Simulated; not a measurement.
# Te2Ni2Lu7, PBE: a self-consistent calculation at fixed positions

Program: an electronic-structure code (development build), plane waves with its own PAW datasets. The cell is strained, with displaced atoms. It was generated, and needn't be a real material.

## Input

Lengths are in Å, energies in eV and positions fractional. Keys for the starting density, mixing and convergence are left out.

```yaml
crystal:
  lattice:
    - [-1.695104, 7.49151, 4.383503]
    - [3.732923, 0.075778, 0.017589]
    - [1.994611, 7.914121, -4.941529]
  atoms:
    - { symbol: Te, position: [0.33081, 0.286586, 0.704665] }
    - { symbol: Ni, position: [0.287413, 0.095913, 0.19544] }
    - { symbol: Ni, position: [0.841975, 0.021575, 0.705472] }
    - { symbol: Te, position: [0.719806, 0.219662, 0.286588] }
    - { symbol: Lu, position: [0.107667, 0.719136, 0.603608] }
    - { symbol: Lu, position: [0.376773, 0.80292, 0.892553] }
    - { symbol: Lu, position: [0.037793, 0.979057, 0.99326] }
    - { symbol: Lu, position: [0.7344, 0.657952, 0.542156] }
    - { symbol: Lu, position: [0.465367, 0.631456, 0.274953] }
    - { symbol: Lu, position: [0.678083, 0.352862, 0.936937] }
    - { symbol: Lu, position: [0.06823, 0.388427, 0.308541] }
kpoints:
  mp_grid: { grid: [3, 5, 3], shift: [0.5, 0.5, 0.5] }
magnetization:
  spin_polarized: false
scf:
  occupations: { method: fermi_dirac }
  lower_state_search: "off"
hamiltonian:
  pseudopotentials: { kind: paw }
  xc: pbe
basis:
  ecutwfc: 420
```

## Result

- Free energy: -128770.3927 eV per cell, -11706.3993 eV per atom (its zero depends on the PAW datasets)
- Energy extrapolated to zero smearing: -128770.2398 eV per cell
- Valence electrons: 243
- k-points at the start of the run: 23
- Spin: not polarised

Electrons near each atom are the smooth valence density's integral over a sphere (radii in Å: Te 1.40, Ni 1.38, Lu 1.40). The spheres may overlap, only waves up to 11 Å⁻¹ are summed, and the values aren't ionic charges.

| Atom | Electrons |
|---|---|
| Te 1 | 14.52 |
| Ni 2 | 17.71 |
| Ni 3 | 17.65 |
| Te 4 | 14.29 |
| Lu 5 | 22.84 |
| Lu 6 | 23.14 |
| Lu 7 | 22.89 |
| Lu 8 | 22.94 |
| Lu 9 | 22.94 |
| Lu 10 | 22.89 |
| Lu 11 | 23.05 |

Long-wave Fourier components of the smooth valence density, as the integral over the cell of the density times exp(-iG·r), in electrons:

| h k l | d, Å | Re | Im |
|---|---|---|---|
| 0 0 1 | 8.244 | 3.60 | 0.15 |
| 1 0 0 | 7.723 | 5.75 | -7.72 |
| 1 0 1 | 7.682 | -29.9 | -6.29 |
| 1 0 -1 | 4.662 | -2.86 | -21.6 |
| 1 0 2 | 4.635 | 13.5 | 1.60 |
| 2 0 1 | 4.356 | -4.08 | -13.0 |
| 0 0 2 | 4.122 | -18.6 | 6.72 |
| 2 0 0 | 3.861 | -14.9 | -7.98 |
| 2 0 2 | 3.841 | -4.10 | -18.8 |
| 0 1 1 | 3.659 | 8.65 | -2.38 |
| 1 -1 0 | 3.592 | 7.08 | -6.02 |
| 0 1 0 | 3.477 | -1.08 | 9.74 |
| 1 -1 -1 | 3.450 | -26.8 | -15.5 |
| 0 1 2 | 3.226 | 17.6 | 16.7 |

This state isn't known to be the ground state. Spin polarisation was switched off, and a magnetic state may lie much lower.
